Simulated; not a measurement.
# FeBr2, a composed functional: a self-consistent calculation at fixed positions

Program: an electronic-structure code (development build), plane waves with its own PAW datasets. The cell matches entry 9014284 of the Crystallography Open Database, at 0.988 times its volume per atom.

## Input

Lengths are in Å, energies in eV and positions fractional. Keys for the starting density, mixing and convergence are left out.

```yaml
crystal:
  lattice:
    - [3.75732516, 0.0, 0.0]
    - [-1.87866258, 3.25394121, 0.0]
    - [0.0, 0.0, 6.19878963]
  atoms:
    - { symbol: Fe, position: [0.0, 0.0, 0.0], spin: 4.0 }
    - { symbol: Br, position: [0.33333, 0.66667, 0.25], spin: 0.0 }
    - { symbol: Br, position: [0.66667, 0.33333, 0.75], spin: 0.0 }
kpoints:
  mp_grid: { grid: [6, 6, 3], shift: [0, 0, 0] }
magnetization:
  spin_polarized: true
scf:
  occupations: { method: fermi_dirac }
hamiltonian:
  pseudopotentials: { kind: paw }
  xc:
    exchange: pbe
    correlation: pbe
    exx: { coeff: 0.447, omega: 0.295 }
basis:
  ecutwfc: 420
```

## Result

- Free energy: -10055.2470 eV per cell, -3351.7490 eV per atom (its zero depends on the PAW datasets)
- Energy extrapolated to zero smearing: -10055.2470 eV per cell
- Valence electrons: 30
- k-points at the start of the run: 17
- Spin: collinear
- Total spin moment of the cell: about 4.0 μB

Electrons near each atom are the smooth valence density's integral over a sphere (radii in Å: Fe 1.40, Br 1.40). The spheres may overlap, only waves up to 11 Å⁻¹ are summed, and the values aren't ionic charges. The spin moments are the program's own, from other spheres that don't overlap.

| Atom | Electrons | Spin moment, μB |
|---|---|---|
| Fe 1 | 14.87 | 3.74 |
| Br 2 | 6.16 | 0.07 |
| Br 3 | 6.16 | 0.07 |

Long-wave Fourier components of the smooth valence density, as its integral over the cell times exp(-iG·r), in electrons:

| h k l | d, Å | Re | Im |
|---|---|---|---|
| 0 0 1 | 6.199 | 14.4 | 0.00 |
| 0 1 0 | 3.254 | 8.44 | 0.00 |
| 1 0 0 | 3.254 | 8.40 | 0.00 |
| 1 -1 0 | 3.254 | 8.40 | 0.00 |
| 0 0 2 | 3.099 | 5.45 | 0.00 |
| 0 1 1 | 2.881 | 15.5 | 0.00 |
| 0 1 -1 | 2.881 | 6.47 | 0.00 |
| 1 0 1 | 2.881 | 6.36 | 0.00 |
| 1 0 -1 | 2.881 | 15.6 | 0.00 |
| 1 -1 1 | 2.881 | 15.6 | 0.00 |
| 1 -1 -1 | 2.881 | 6.36 | 0.00 |
| 0 1 2 | 2.244 | 10.6 | 0.00 |
| 0 1 -2 | 2.244 | 10.7 | 0.00 |
| 1 0 2 | 2.244 | 10.5 | 0.00 |

This state isn't known to be the ground state.
